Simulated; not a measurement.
# Br6C2H2, a composed functional: a self-consistent calculation at fixed positions

Program: an electronic-structure code (development build), plane waves with its own PAW datasets. The cell is a slab in vacuum. It was generated, and needn't be a real material.

## Input

Lengths are in Å, energies in eV and positions fractional. Keys for the starting density, mixing and convergence are left out.

```yaml
crystal:
  lattice:
    - [6.355637, 0.0, 0.0]
    - [0.318003, -7.103776, 0.0]
    - [0.0, 0.0, 20.9320325]
  atoms:
    - { symbol: Br, position: [0.934305, 0.994051, 0.48814524] }
    - { symbol: Br, position: [0.122351, 0.497254, 0.40607619] }
    - { symbol: Br, position: [0.485192, 0.001367, 0.42096256] }
    - { symbol: Br, position: [0.576135, 0.504493, 0.50901052] }
    - { symbol: Br, position: [0.38618, 0.988373, 0.59392381] }
    - { symbol: Br, position: [0.045943, 0.484118, 0.58433618] }
    - { symbol: C, position: [0.758131, 0.064819, 0.40901891] }
    - { symbol: C, position: [0.748683, 0.575731, 0.58751008] }
    - { symbol: H, position: [0.748914, 0.238716, 0.41143001] }
    - { symbol: H, position: [0.768998, 0.724191, 0.58634251] }
kpoints:
  mp_grid: { grid: [3, 3, 1], shift: [0.5, 0.5, 0.0] }
magnetization:
  spin_polarized: false
scf:
  occupations: { method: fermi_dirac }
  lower_state_search: "off"
hamiltonian:
  pseudopotentials: { kind: paw }
  xc: { exchange: { b88: 0.18, rpbe: 0.82 }, correlation: lda }
efield:
  axis: 3
  dipole_correction: true
basis:
  ecutwfc: 420
```

## Result

- Free energy: -17524.0803 eV per cell, -1752.4080 eV per atom (its zero depends on the PAW datasets)
- Energy extrapolated to zero smearing: -17523.8950 eV per cell
- Valence electrons: 52
- k-points at the start of the run: 5
- Spin: not polarised

Electrons near each atom are the smooth valence density's integral over a sphere (radii in Å: Br 1.40, C 1.06, H 0.66). The spheres may overlap, only waves up to 11 Å⁻¹ are summed, and the values aren't ionic charges.

| Atom | Electrons |
|---|---|
| Br 1 | 6.00 |
| Br 2 | 5.88 |
| Br 3 | 6.19 |
| Br 4 | 5.98 |
| Br 5 | 5.88 |
| Br 6 | 6.03 |
| C 7 | 3.72 |
| C 8 | 3.72 |
| H 9 | 0.71 |
| H 10 | 0.90 |

Long-wave Fourier components of the smooth valence density, as its integral over the cell times exp(-iG·r), in electrons:

| h k l | d, Å | Re | Im |
|---|---|---|---|
| 0 0 1 | 20.932 | -45.4 | 0.00 |
| 0 0 2 | 10.466 | 28.5 | 0.07 |
| 0 1 0 | 7.104 | 0.01 | 0.29 |
| 0 0 3 | 6.977 | -8.52 | -0.24 |
| 0 1 1 | 6.727 | -2.55 | -3.51 |
| 0 1 -1 | 6.727 | 2.43 | 2.88 |
| 1 0 0 | 6.349 | 0.05 | 3.44 |
| 1 0 1 | 6.076 | 0.54 | -3.92 |
| 1 0 -1 | 6.076 | -0.48 | -3.56 |
| 0 1 2 | 5.878 | 4.25 | 6.27 |
| 0 1 -2 | 5.878 | -3.89 | -5.56 |
| 1 0 2 | 5.428 | -1.00 | 4.42 |
| 1 0 -2 | 5.428 | 0.58 | 4.27 |
| 0 0 4 | 5.233 | -7.25 | 0.44 |

This state isn't known to be the ground state.
